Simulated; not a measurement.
# Si4Hf4Pd4, a composed functional +U: a self-consistent calculation at fixed positions

Program: an electronic-structure code (development build), plane waves with its own PAW datasets. The cell is a known structure type with other elements put in, at an estimated volume. It was generated, and needn't be a real material.

## Input

Lengths are in Å, energies in eV and positions fractional. Keys for the starting density, mixing and convergence are left out.

```yaml
crystal:
  lattice:
    - [6.581374, 0.0, 0.0]
    - [0.0, 3.902195, 0.0]
    - [0.0, 0.0, 7.543105]
  atoms:
    - { symbol: Si, position: [0.7573, 0.25, 0.6223] }
    - { symbol: Si, position: [0.7427, 0.75, 0.1223] }
    - { symbol: Si, position: [0.2573, 0.25, 0.8777] }
    - { symbol: Si, position: [0.2427, 0.75, 0.3777] }
    - { symbol: Hf, position: [0.0257, 0.25, 0.1779] }
    - { symbol: Hf, position: [0.4743, 0.75, 0.6779] }
    - { symbol: Hf, position: [0.5257, 0.25, 0.3221] }
    - { symbol: Hf, position: [0.9743, 0.75, 0.8221] }
    - { symbol: Pd, position: [0.1448, 0.25, 0.5631] }
    - { symbol: Pd, position: [0.3552, 0.75, 0.0631] }
    - { symbol: Pd, position: [0.6448, 0.25, 0.9369] }
    - { symbol: Pd, position: [0.8552, 0.75, 0.4369] }
kpoints:
  mp_grid: { grid: [3, 5, 3], shift: [0.5, 0.0, 0.0] }
magnetization:
  spin_polarized: false
scf:
  occupations: { method: fermi_dirac }
  lower_state_search: "off"
hamiltonian:
  pseudopotentials: { kind: paw }
  xc: { exchange: rpw86, correlation: lyp }
  hubbard:
    projectors: all-electron-ortho-atomic
    sites: [{ species: Pd, l: d, u_eff: 0.51 }]
basis:
  ecutwfc: 420
```

## Result

- Free energy: -93783.8827 eV per cell, -7815.3236 eV per atom (its zero depends on the PAW datasets)
- Energy extrapolated to zero smearing: -93783.8363 eV per cell
- Valence electrons: 192
- k-points at the start of the run: 12
- Spin: not polarised

Electrons near each atom are the smooth valence density's integral over a sphere (radii in Å: Si 1.40, Hf 1.40, Pd 1.40). The spheres may overlap, only waves up to 11 Å⁻¹ are summed, and the values aren't ionic charges.

| Atom | Electrons |
|---|---|
| Si 1 | 3.84 |
| Si 2 | 3.84 |
| Si 3 | 3.84 |
| Si 4 | 3.84 |
| Hf 5 | 24.01 |
| Hf 6 | 24.01 |
| Hf 7 | 24.01 |
| Hf 8 | 24.01 |
| Pd 9 | 17.62 |
| Pd 10 | 17.62 |
| Pd 11 | 17.62 |
| Pd 12 | 17.62 |

Eigenvalues of the Hubbard occupation matrices (for one spin):

- Pd 9 4d: 0.91 0.92 0.93 0.93 0.94
- Pd 10 4d: 0.91 0.92 0.93 0.93 0.94
- Pd 11 4d: 0.91 0.92 0.93 0.93 0.94
- Pd 12 4d: 0.91 0.92 0.93 0.93 0.94

Long-wave Fourier components of the smooth valence density, as its integral over the cell times exp(-iG·r), in electrons:

| h k l | d, Å | Re | Im |
|---|---|---|---|
| 1 0 1 | 4.959 | 3.36 | 0.00 |
| 1 0 -1 | 4.959 | 3.36 | 0.00 |
| 0 0 2 | 3.772 | -10.4 | 0.00 |
| 0 1 1 | 3.466 | -43.7 | 0.00 |
| 0 1 -1 | 3.466 | 43.7 | 0.00 |
| 2 0 0 | 3.291 | 51.8 | 0.00 |
| 1 0 2 | 3.272 | -31.5 | 0.00 |
| 1 0 -2 | 3.272 | 31.5 | 0.00 |
| 1 1 1 | 3.067 | 26.2 | 0.00 |
| 1 1 -1 | 3.067 | 26.2 | 0.00 |
| 1 -1 1 | 3.067 | -26.2 | 0.00 |
| 1 -1 -1 | 3.067 | -26.2 | 0.00 |
| 2 0 1 | 3.016 | -2.57 | 0.00 |
| 2 0 -1 | 3.016 | 2.57 | 0.00 |

This state isn't known to be the ground state.
